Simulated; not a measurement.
# Ge8Cl8, a composed functional: a self-consistent calculation at fixed positions

Program: an electronic-structure code (development build), plane waves with its own PAW datasets. The cell is a known structure type with other elements put in, then strained and with its atoms displaced. It was generated, and needn't be a real material.

## Input

Lengths are in Å, energies in eV and positions fractional. Keys for the starting density, mixing and convergence are left out.

```yaml
crystal:
  lattice:
    - [1.875976, 3.307823, -0.00119]
    - [-1.847194, 3.291205, -0.037437]
    - [0.22754, -2.345572, 24.43057]
  atoms:
    - { symbol: Ge, position: [0.187389, 0.161646, 0.384003] }
    - { symbol: Cl, position: [0.018992, 0.053196, 0.099007] }
    - { symbol: Cl, position: [0.221284, 0.28649, 0.831601] }
    - { symbol: Ge, position: [0.016107, 0.003144, 0.007009] }
    - { symbol: Cl, position: [0.584764, 0.725341, 0.959862] }
    - { symbol: Ge, position: [0.189303, 0.253029, 0.755002] }
    - { symbol: Ge, position: [0.585628, 0.402301, 0.487613] }
    - { symbol: Ge, position: [0.629846, 0.654122, 0.871917] }
    - { symbol: Ge, position: [0.705914, 0.72594, 0.124802] }
    - { symbol: Cl, position: [0.562272, 0.549505, 0.596764] }
    - { symbol: Cl, position: [0.757053, 0.687842, 0.224208] }
    - { symbol: Ge, position: [0.924822, 0.863216, 0.62448] }
    - { symbol: Cl, position: [0.355854, 0.501242, 0.348649] }
    - { symbol: Cl, position: [0.803259, 0.973724, 0.725553] }
    - { symbol: Ge, position: [0.366455, 0.441915, 0.265955] }
    - { symbol: Cl, position: [0.132898, 0.156394, 0.465117] }
kpoints:
  mp_grid: { grid: [6, 6, 1], shift: [0.0, 0.5, 0.5] }
magnetization:
  spin_polarized: false
scf:
  occupations: { method: fermi_dirac }
  lower_state_search: "off"
hamiltonian:
  pseudopotentials: { kind: paw }
  xc: { exchange: pbe, correlation: lda }
basis:
  ecutwfc: 420
```

## Result

- Free energy: -43396.3137 eV per cell, -2712.2696 eV per atom (its zero depends on the PAW datasets)
- Energy extrapolated to zero smearing: -43396.1696 eV per cell
- Valence electrons: 168
- k-points at the start of the run: 18
- Spin: not polarised

Electrons near each atom are the smooth valence density's integral over a sphere (radii in Å: Ge 1.40, Cl 1.28). The spheres may overlap, only waves up to 11 Å⁻¹ are summed, and the values aren't ionic charges.

| Atom | Electrons |
|---|---|
| Ge 1 | 13.85 |
| Cl 2 | 6.62 |
| Cl 3 | 6.88 |
| Ge 4 | 13.05 |
| Cl 5 | 6.53 |
| Ge 6 | 13.98 |
| Ge 7 | 13.65 |
| Ge 8 | 13.31 |
| Ge 9 | 13.21 |
| Cl 10 | 6.50 |
| Cl 11 | 6.47 |
| Ge 12 | 13.13 |
| Cl 13 | 6.84 |
| Cl 14 | 6.57 |
| Ge 15 | 13.40 |
| Cl 16 | 6.99 |

Long-wave Fourier components of the smooth valence density, as its integral over the cell times exp(-iG·r), in electrons:

| h k l | d, Å | Re | Im |
|---|---|---|---|
| 0 0 1 | 24.413 | -2.36 | -0.34 |
| 0 0 2 | 12.207 | -0.74 | 5.76 |
| 0 0 3 | 8.138 | -0.43 | -8.76 |
| 0 0 4 | 6.103 | -1.54 | -2.95 |
| 0 0 5 | 4.883 | 1.67 | -7.40 |
| 0 0 6 | 4.069 | -5.55 | 15.1 |
| 0 0 7 | 3.488 | 7.19 | -5.43 |
| 1 1 -1 | 3.298 | -12.6 | -10.0 |
| 1 1 0 | 3.282 | -0.85 | -12.9 |
| 1 1 -2 | 3.254 | 10.5 | -10.5 |
| 1 0 0 | 3.253 | 0.73 | 0.61 |
| 1 0 -1 | 3.239 | 12.1 | 3.61 |
| 0 1 -1 | 3.224 | 10.7 | 12.8 |
| 0 1 0 | 3.223 | -4.04 | -1.44 |

This state isn't known to be the ground state.
